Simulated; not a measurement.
# Ru3Zr3Si3, PBE: a self-consistent calculation at fixed positions

Program: an electronic-structure code (development build), plane waves with its own PAW datasets. The cell matches entry 1527597 of the Crystallography Open Database, at 1.043 times its volume per atom.

## Input

Lengths are in Å, energies in eV and positions fractional. Keys for the starting density, mixing and convergence are left out.

```yaml
crystal:
  lattice:
    - [3.388713, 5.869422, 0.0]
    - [-3.388713, 5.869422, 0.0]
    - [0.0, 0.0, 3.723133]
  atoms:
    - { symbol: Ru, position: [0.248, 0.752, 0.0] }
    - { symbol: Ru, position: [0.752, 0.0, 0.0] }
    - { symbol: Ru, position: [0.0, 0.248, 0.0] }
    - { symbol: Zr, position: [0.58, 0.42, 0.5] }
    - { symbol: Zr, position: [0.42, 0.0, 0.5] }
    - { symbol: Zr, position: [0.0, 0.58, 0.5] }
    - { symbol: Si, position: [0.0, 0.0, 0.5] }
    - { symbol: Si, position: [0.3333, 0.3334, 0.0] }
    - { symbol: Si, position: [0.6667, 0.6666, 0.0] }
kpoints:
  mp_grid: { grid: [3, 3, 5], shift: [0.0, 0.0, 0.0] }
magnetization:
  spin_polarized: false
scf:
  occupations: { method: fermi_dirac }
  lower_state_search: "off"
hamiltonian:
  pseudopotentials: { kind: paw }
  xc: pbe
basis:
  ecutwfc: 420
```

## Result

- Free energy: -32103.3885 eV per cell, -3567.0432 eV per atom (its zero depends on the PAW datasets)
- Energy extrapolated to zero smearing: -32103.3028 eV per cell
- Valence electrons: 96
- k-points at the start of the run: 12
- Spin: not polarised

Electrons near each atom are the smooth valence density's integral over a sphere (radii in Å: Ru 1.40, Zr 1.40, Si 1.40). The spheres may overlap, only waves up to 11 Å⁻¹ are summed, and the values aren't ionic charges.

| Atom | Electrons |
|---|---|
| Ru 1 | 15.24 |
| Ru 2 | 15.24 |
| Ru 3 | 15.24 |
| Zr 4 | 10.06 |
| Zr 5 | 10.07 |
| Zr 6 | 10.06 |
| Si 7 | 3.86 |
| Si 8 | 3.74 |
| Si 9 | 3.74 |

Long-wave Fourier components of the smooth valence density, as its integral over the cell times exp(-iG·r), in electrons:

| h k l | d, Å | Re | Im |
|---|---|---|---|
| 0 1 0 | 5.869 | 6.91 | 0.00 |
| 1 0 0 | 5.869 | 6.91 | 0.00 |
| 1 1 0 | 5.869 | 6.91 | 0.00 |
| 0 0 1 | 3.723 | 14.0 | 0.00 |
| 1 2 0 | 3.389 | -14.2 | 9.01 |
| 1 -1 0 | 3.389 | -14.2 | 9.01 |
| 2 1 0 | 3.389 | -14.2 | -9.01 |
| 0 1 1 | 3.144 | 12.5 | 0.00 |
| 0 1 -1 | 3.144 | 12.5 | 0.00 |
| 1 0 1 | 3.144 | 12.5 | 0.00 |
| 1 0 -1 | 3.144 | 12.5 | 0.00 |
| 1 1 1 | 3.144 | 12.5 | 0.00 |
| 1 1 -1 | 3.144 | 12.5 | 0.00 |
| 0 2 0 | 2.935 | 2.34 | 0.00 |

This state isn't known to be the ground state.
